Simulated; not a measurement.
# AuF5Cu, a composed functional: a self-consistent calculation at fixed positions

Program: an electronic-structure code (development build), plane waves with its own PAW datasets. The cell is strained, with displaced atoms. It was generated, and needn't be a real material.

## Input

Lengths are in Å, energies in eV and positions fractional. Keys for the starting density, mixing and convergence are left out.

```yaml
crystal:
  lattice:
    - [5.379265, -0.018577, -0.03303]
    - [0.014532, 4.860936, -0.055855]
    - [-0.566266, -1.127924, 3.43528]
  atoms:
    - { symbol: Au, position: [0.00096, 0.009053, 0.977954] }
    - { symbol: F, position: [0.094011, 0.290902, 0.819255] }
    - { symbol: F, position: [0.83828, 0.728409, 0.20969] }
    - { symbol: F, position: [0.556886, 0.54342, 0.501839] }
    - { symbol: F, position: [0.679919, 0.134236, 0.927397] }
    - { symbol: F, position: [0.310032, 0.87452, 0.094855] }
    - { symbol: Cu, position: [0.475961, 0.511398, 0.010346] }
kpoints:
  mp_grid: { grid: [4, 4, 5], shift: [0.0, 0.0, 0.0] }
magnetization:
  spin_polarized: false
scf:
  occupations: { method: fermi_dirac, width: 0.0929 }
  lower_state_search: "off"
hamiltonian:
  pseudopotentials: { kind: paw }
  xc: { exchange: r2scan, correlation: pbe }
basis:
  ecutwfc: 500
```

## Result

- Free energy: -23834.8642 eV per cell, -3404.9806 eV per atom (its zero depends on the PAW datasets)
- Energy extrapolated to zero smearing: -23834.8228 eV per cell
- Valence electrons: 73
- k-points at the start of the run: 42
- Spin: not polarised

Electrons near each atom are the smooth valence density's integral over a sphere (radii in Å: Au 1.40, F 0.96, Cu 1.40). The spheres may overlap, only waves up to 11 Å⁻¹ are summed, and the values aren't ionic charges.

| Atom | Electrons |
|---|---|
| Au 1 | 18.86 |
| F 2 | 6.88 |
| F 3 | 6.72 |
| F 4 | 6.79 |
| F 5 | 6.82 |
| F 6 | 6.85 |
| Cu 7 | 19.01 |

Long-wave Fourier components of the smooth valence density, as its integral over the cell times exp(-iG·r), in electrons:

| h k l | d, Å | Re | Im |
|---|---|---|---|
| 1 0 0 | 5.303 | -3.50 | 1.48 |
| 0 1 0 | 4.600 | -1.45 | 2.01 |
| 1 -1 0 | 3.573 | 29.4 | 4.69 |
| 0 0 1 | 3.419 | 35.6 | -0.29 |
| 1 1 0 | 3.384 | 27.3 | -4.46 |
| 0 1 -1 | 3.303 | -5.93 | -4.03 |
| 1 0 -1 | 3.123 | -0.71 | -8.07 |
| 1 1 -1 | 2.973 | 21.3 | 1.50 |
| 1 0 1 | 2.675 | 2.39 | -0.27 |
| 1 -1 1 | 2.660 | 2.74 | 3.62 |
| 2 0 0 | 2.651 | 20.0 | -0.01 |
| 0 1 1 | 2.397 | 17.6 | -0.92 |
| 2 -1 0 | 2.354 | 1.77 | 1.99 |
| 1 -1 -1 | 2.316 | 18.5 | 5.58 |

This state isn't known to be the ground state.
